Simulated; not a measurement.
# Ba4H4Si4Ga4Ge, r2SCAN: a self-consistent calculation at fixed positions

Program: an electronic-structure code (development build), plane waves with its own PAW datasets. The cell is a crystal's, with a point defect. It was generated, and needn't be a real material.

## Input

Lengths are in Å, energies in eV and positions fractional. Keys for the starting density, mixing and convergence are left out.

```yaml
crystal:
  lattice:
    - [8.67398, -0.123257, -0.132869]
    - [-4.443733, 7.664093, 0.22528]
    - [-0.081397, 0.112365, 5.313906]
  atoms:
    - { symbol: Ba, position: [0.009789, 0.006412, 0.994714] }
    - { symbol: Ba, position: [0.997044, 0.501726, 0.990194] }
    - { symbol: Ba, position: [0.507804, 0.996476, 0.005385] }
    - { symbol: Ba, position: [0.500052, 0.502595, 0.005354] }
    - { symbol: H, position: [0.342389, 0.168785, 0.883746] }
    - { symbol: H, position: [0.322324, 0.657128, 0.877741] }
    - { symbol: H, position: [0.828658, 0.165916, 0.868948] }
    - { symbol: H, position: [0.828496, 0.664869, 0.869237] }
    - { symbol: Si, position: [0.166025, 0.331358, 0.453327] }
    - { symbol: Si, position: [0.163094, 0.835042, 0.454794] }
    - { symbol: Si, position: [0.665192, 0.339769, 0.447908] }
    - { symbol: Si, position: [0.666191, 0.834555, 0.447151] }
    - { symbol: Ga, position: [0.337389, 0.162605, 0.537885] }
    - { symbol: Ga, position: [0.331679, 0.649518, 0.553938] }
    - { symbol: Ga, position: [0.837103, 0.176561, 0.524866] }
    - { symbol: Ga, position: [0.834777, 0.663728, 0.52771] }
    - { symbol: Ge, position: [0.621072, 0.493181, 0.506046] }
kpoints:
  mp_grid: { grid: [3, 3, 4], shift: [0.5, 0.0, 0.0] }
magnetization:
  spin_polarized: false
scf:
  occupations: { method: fermi_dirac, width: 0.0269 }
  lower_state_search: "off"
hamiltonian:
  pseudopotentials: { kind: paw }
  xc: r2scan
basis:
  ecutwfc: 500
```

## Result

- Free energy: -45933.4189 eV per cell, -2701.9658 eV per atom (its zero depends on the PAW datasets)
- Energy extrapolated to zero smearing: -45933.4117 eV per cell
- Valence electrons: 126
- k-points at the start of the run: 19
- Spin: not polarised

Electrons near each atom are the smooth valence density's integral over a sphere (radii in Å: Ba 1.40, H 0.66, Si 1.40, Ga 1.40, Ge 1.40). The spheres may overlap, only waves up to 11 Å⁻¹ are summed, and the values aren't ionic charges.

| Atom | Electrons |
|---|---|
| Ba 1 | 7.37 |
| Ba 2 | 7.37 |
| Ba 3 | 7.37 |
| Ba 4 | 7.48 |
| H 5 | 0.67 |
| H 6 | 0.69 |
| H 7 | 0.67 |
| H 8 | 0.68 |
| Si 9 | 3.23 |
| Si 10 | 3.19 |
| Si 11 | 5.40 |
| Si 12 | 3.19 |
| Ga 13 | 12.13 |
| Ga 14 | 12.10 |
| Ga 15 | 12.10 |
| Ga 16 | 13.76 |
| Ge 17 | 15.42 |

Long-wave Fourier components of the smooth valence density, as its integral over the cell times exp(-iG·r), in electrons:

| h k l | d, Å | Re | Im |
|---|---|---|---|
| 1 -1 0 | 7.619 | 9.20 | -9.38 |
| 0 1 0 | 7.595 | -14.8 | -1.45 |
| 1 0 0 | 7.442 | -9.28 | 8.92 |
| 0 0 1 | 5.309 | -37.3 | 9.99 |
| 1 -1 -1 | 4.455 | -7.68 | 9.31 |
| 0 1 1 | 4.438 | 12.0 | 0.03 |
| 1 -2 0 | 4.425 | -8.11 | 5.88 |
| 2 -1 0 | 4.334 | -0.31 | 9.57 |
| 1 0 -1 | 4.333 | 5.76 | -7.87 |
| 1 1 0 | 4.321 | 8.58 | -7.76 |
| 1 0 1 | 4.311 | 9.72 | -8.94 |
| 0 1 -1 | 4.269 | 13.5 | 3.34 |
| 1 -1 1 | 4.263 | -8.40 | 8.66 |
| 2 -2 0 | 3.809 | -9.38 | -41.6 |

This state isn't known to be the ground state.
